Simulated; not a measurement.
# FeO3La, PBE with spin-orbit coupling: a self-consistent calculation at fixed positions

Program: an electronic-structure code (development build), plane waves with its own PAW datasets. The cell matches entry 1542144 of the Crystallography Open Database, at 1.017 times its volume per atom.

## Input

Lengths are in Å, energies in eV and positions fractional. Keys for the starting density, mixing and convergence are left out.

```yaml
crystal:
  lattice:
    - [3.91193, 0.0, 0.0]
    - [0.0, 3.91193, 0.0]
    - [0.0, 0.0, 3.91193]
  atoms:
    - { symbol: Fe, position: [0.5, 0.5, 0.5], spin: 4, spin_axis: [1.0, 0.0, 0.0] }
    - { symbol: O, position: [0.5, 0.5, 0.0] }
    - { symbol: O, position: [0.0, 0.5, 0.5] }
    - { symbol: O, position: [0.5, 0.0, 0.5] }
    - { symbol: La, position: [0.0, 0.0, 0.0] }
kpoints:
  mp_grid: { grid: [5, 5, 5], shift: [0.5, 0.5, 0.5] }
magnetization:
  noncollinear: true
  spin_orbit: true
scf:
  occupations: { method: fermi_dirac }
hamiltonian:
  pseudopotentials: { kind: paw_fr }
  xc: pbe
basis:
  ecutwfc: 420
```

## Result

- Free energy: -12442.7641 eV per cell, -2488.5528 eV per atom (its zero depends on the PAW datasets)
- Energy extrapolated to zero smearing: -12442.7180 eV per cell
- Valence electrons: 45
- k-points at the start of the run: 18
- Spin: spinor wavefunctions
- Total spin moment of the cell: about (3.1, 0.0, 0.0) μB

Electrons near each atom are the smooth valence density's integral over a sphere (radii in Å: Fe 1.40, O 0.95, La 1.40). The spheres may overlap, only waves up to 11 Å⁻¹ are summed, and the values aren't ionic charges. The spin moments are the program's own, under a smooth weight round each atom that overlaps its neighbours', so an atom can show some of a neighbour's spin and they needn't add up to the total.

| Atom | Electrons | Spin moment (x, y, z), μB |
|---|---|---|
| Fe 1 | 16.53 | 2.69, 0.00, 0.00 |
| O 2 | 5.68 | 0.32, 0.00, 0.00 |
| O 3 | 5.68 | 0.32, 0.00, 0.00 |
| O 4 | 5.68 | 0.32, 0.00, 0.00 |
| La 5 | 8.08 | 0.00, 0.00, 0.00 |

Long-wave Fourier components of the smooth valence density, as the integral over the cell of the density times exp(-iG·r), in electrons:

| h k l | d, Å | Re | Im |
|---|---|---|---|
| 0 0 1 | 3.912 | -12.1 | 0.00 |
| 0 1 0 | 3.912 | -12.1 | 0.00 |
| 1 0 0 | 3.912 | -12.1 | 0.00 |
| 0 1 1 | 2.766 | 9.95 | 0.00 |
| 0 1 -1 | 2.766 | 9.95 | 0.00 |
| 1 0 1 | 2.766 | 9.95 | 0.00 |
| 1 0 -1 | 2.766 | 9.95 | 0.00 |
| 1 1 0 | 2.766 | 9.95 | 0.00 |
| 1 -1 0 | 2.766 | 9.95 | 0.00 |
| 1 1 1 | 2.259 | 3.40 | 0.00 |
| 1 1 -1 | 2.259 | 3.40 | 0.00 |
| 1 -1 1 | 2.259 | 3.40 | 0.00 |
| 1 -1 -1 | 2.259 | 3.40 | 0.00 |
| 0 0 2 | 1.956 | 18.2 | 0.00 |

This state isn't known to be the ground state.
